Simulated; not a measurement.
# Sc2HfSnB, r2SCAN +U: a self-consistent calculation at fixed positions

Program: an electronic-structure code (development build), plane waves with its own PAW datasets. The cell is a crystal's, with a point defect. It was generated, and needn't be a real material.

## Input

Lengths are in Å, energies in eV and positions fractional. Keys for the starting density, mixing and convergence are left out.

```yaml
crystal:
  lattice:
    - [4.641518, 0.01945, -0.038261]
    - [0.01945, 4.59101, -0.012611]
    - [-0.038261, -0.012611, 4.528495]
  atoms:
    - { symbol: Sc, position: [0.039472, 0.501538, 0.463802] }
    - { symbol: Hf, position: [0.498875, 0.945989, 0.478453] }
    - { symbol: Sc, position: [0.487943, 0.511288, 0.027778] }
    - { symbol: Sn, position: [0.022851, 0.025787, 0.035175] }
    - { symbol: B, position: [0.485487, 0.50146, 0.547536] }
kpoints:
  mp_grid: { grid: [4, 4, 4], shift: [0.5, 0.5, 0.0] }
magnetization:
  spin_polarized: false
scf:
  occupations: { method: fermi_dirac, width: 0.0481 }
  lower_state_search: "off"
hamiltonian:
  pseudopotentials: { kind: paw }
  xc: r2scan
  hubbard:
    projectors: all-electron-ortho-atomic
    sites: [{ species: Hf, l: d, u_eff: 3.73 }]
basis:
  ecutwfc: 500
```

## Result

- Free energy: -26207.2164 eV per cell, -5241.4433 eV per atom (its zero depends on the PAW datasets)
- Energy extrapolated to zero smearing: -26207.2056 eV per cell
- Valence electrons: 65
- k-points at the start of the run: 32
- Spin: not polarised

Electrons near each atom are the smooth valence density's integral over a sphere (radii in Å: Sc 1.40, Hf 1.40, Sn 1.40, B 1.15). The spheres may overlap, only waves up to 11 Å⁻¹ are summed, and the values aren't ionic charges.

| Atom | Electrons |
|---|---|
| Sc 1 | 9.78 |
| Hf 2 | 24.03 |
| Sc 3 | 9.79 |
| Sn 4 | 12.41 |
| B 5 | 3.25 |

Eigenvalues of the Hubbard occupation matrices (for one spin):

- Hf 2 5d: 0.15 0.26 0.31 0.33 0.36

Long-wave Fourier components of the smooth valence density, as its integral over the cell times exp(-iG·r), in electrons:

| h k l | d, Å | Re | Im |
|---|---|---|---|
| 1 0 0 | 4.641 | -13.3 | -4.70 |
| 0 1 0 | 4.591 | 11.7 | 6.11 |
| 0 0 1 | 4.528 | -12.7 | -7.93 |
| 1 1 0 | 3.277 | -6.73 | -6.99 |
| 1 0 -1 | 3.268 | 16.1 | 0.46 |
| 1 -1 0 | 3.250 | -6.50 | 8.93 |
| 0 1 -1 | 3.232 | -7.48 | -4.98 |
| 0 1 1 | 3.215 | -6.26 | -9.02 |
| 1 0 1 | 3.214 | 14.4 | -0.04 |
| 1 1 -1 | 2.675 | 32.4 | 0.64 |
| 1 -1 -1 | 2.650 | 30.5 | -6.73 |
| 1 1 1 | 2.635 | 30.2 | 2.88 |
| 1 -1 1 | 2.631 | 32.5 | -4.55 |
| 2 0 0 | 2.321 | 30.2 | -2.84 |

This state isn't known to be the ground state.
